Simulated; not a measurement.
# HoH2, PBE: a self-consistent calculation at fixed positions

Program: an electronic-structure code (development build), plane waves with its own PAW datasets. The cell is a known structure type with other elements put in, at an estimated volume. It was generated, and needn't be a real material.

## Input

Lengths are in Å, energies in eV and positions fractional. Keys for the starting density, mixing and convergence are left out.

```yaml
crystal:
  lattice:
    - [0.0, 2.544938, 2.544938]
    - [2.544938, 0.0, 2.544938]
    - [2.544938, 2.544938, 0.0]
  atoms:
    - { symbol: Ho, position: [0.0, 0.0, 0.0] }
    - { symbol: H, position: [0.25, 0.25, 0.25] }
    - { symbol: H, position: [0.75, 0.75, 0.75] }
kpoints:
  mp_grid: { grid: [6, 6, 6], shift: [0.0, 0.0, 0.0] }
magnetization:
  spin_polarized: false
scf:
  occupations: { method: fermi_dirac, width: 0.0568 }
  lower_state_search: "off"
hamiltonian:
  pseudopotentials: { kind: paw }
  xc: pbe
basis:
  ecutwfc: 420
```

## Result

- Free energy: -11350.2416 eV per cell, -3783.4139 eV per atom (its zero depends on the PAW datasets)
- Energy extrapolated to zero smearing: -11350.0967 eV per cell
- Valence electrons: 23
- k-points at the start of the run: 16
- Spin: not polarised

Electrons near each atom are the smooth valence density's integral over a sphere (radii in Å: Ho 1.40, H 0.66). The spheres may overlap, only waves up to 11 Å⁻¹ are summed, and the values aren't ionic charges.

| Atom | Electrons |
|---|---|
| Ho 1 | 19.02 |
| H 2 | 0.71 |
| H 3 | 0.71 |

Long-wave Fourier components of the smooth valence density, as its integral over the cell times exp(-iG·r), in electrons:

| h k l | d, Å | Re | Im |
|---|---|---|---|
| 0 0 1 | 2.939 | 13.4 | 0.00 |
| 0 1 0 | 2.939 | 13.4 | 0.00 |
| 1 0 0 | 2.939 | 13.4 | 0.00 |
| 1 1 1 | 2.939 | 13.4 | 0.00 |
| 0 1 1 | 2.545 | 10.6 | 0.00 |
| 1 0 1 | 2.545 | 10.6 | 0.00 |
| 1 1 0 | 2.545 | 10.6 | 0.00 |
| 1 2 1 | 1.800 | 9.03 | 0.00 |
| 2 1 1 | 1.800 | 9.03 | 0.00 |
| 0 1 -1 | 1.800 | 9.03 | 0.00 |
| 1 0 -1 | 1.800 | 9.03 | 0.00 |
| 1 1 2 | 1.800 | 9.03 | 0.00 |
| 1 -1 0 | 1.800 | 9.03 | 0.00 |
| 0 1 2 | 1.535 | 6.28 | 0.00 |

This state isn't known to be the ground state.
